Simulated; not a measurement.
# Ge2W, a composed functional: a self-consistent calculation at fixed positions

Program: an electronic-structure code (development build), plane waves with its own PAW datasets. The cell matches entry 1533014 of the Crystallography Open Database, at 1.048 times its volume per atom.

## Input

Lengths are in Å, energies in eV and positions fractional. Keys for the starting density, mixing and convergence are left out.

```yaml
crystal:
  lattice:
    - [-1.68627858, 1.68627858, 4.16084162]
    - [1.68627858, -1.68627858, 4.16084162]
    - [1.68627858, 1.68627858, -4.16084162]
  atoms:
    - { symbol: Ge, position: [0.3333, 0.3333, 0.0] }
    - { symbol: Ge, position: [0.6667, 0.6667, 0.0] }
    - { symbol: W, position: [0.0, 0.0, 0.0] }
kpoints:
  mp_grid: { grid: [6, 6, 7], shift: [0.0, 0.0, 0.0] }
magnetization:
  spin_polarized: false
scf:
  occupations: { method: fermi_dirac }
  lower_state_search: "off"
hamiltonian:
  pseudopotentials: { kind: paw }
  xc: { exchange: r2scan, correlation: pbe }
basis:
  ecutwfc: 500
```

## Result

- Free energy: -18999.3657 eV per cell, -6333.1219 eV per atom (its zero depends on the PAW datasets)
- Energy extrapolated to zero smearing: -18999.3518 eV per cell
- Valence electrons: 42
- k-points at the start of the run: 76
- Spin: not polarised

Electrons near each atom are the smooth valence density's integral over a sphere (radii in Å: Ge 1.40, W 1.40). The spheres may overlap, only waves up to 11 Å⁻¹ are summed, and the values aren't ionic charges.

| Atom | Electrons |
|---|---|
| Ge 1 | 13.21 |
| Ge 2 | 13.21 |
| W 3 | 12.38 |

Long-wave Fourier components of the smooth valence density, as its integral over the cell times exp(-iG·r), in electrons:

| h k l | d, Å | Re | Im |
|---|---|---|---|
| 1 1 -1 | 4.161 | -1.45 | 0.00 |
| 0 1 0 | 3.126 | -2.19 | 0.00 |
| 0 1 -1 | 3.126 | -2.19 | 0.00 |
| 1 0 0 | 3.126 | -2.19 | 0.00 |
| 1 0 -1 | 3.126 | -2.19 | 0.00 |
| 0 0 1 | 2.385 | 22.0 | 0.00 |
| 1 -1 0 | 2.385 | 22.0 | 0.00 |
| 1 2 -2 | 2.142 | 19.7 | 0.00 |
| 1 2 -1 | 2.142 | 19.7 | 0.00 |
| 2 1 -2 | 2.142 | 19.7 | 0.00 |
| 2 1 -1 | 2.142 | 19.7 | 0.00 |
| 2 2 -2 | 2.080 | -3.48 | 0.00 |
| 0 2 -1 | 2.069 | -3.37 | 0.00 |
| 1 1 0 | 2.069 | -3.37 | 0.00 |

This state isn't known to be the ground state.
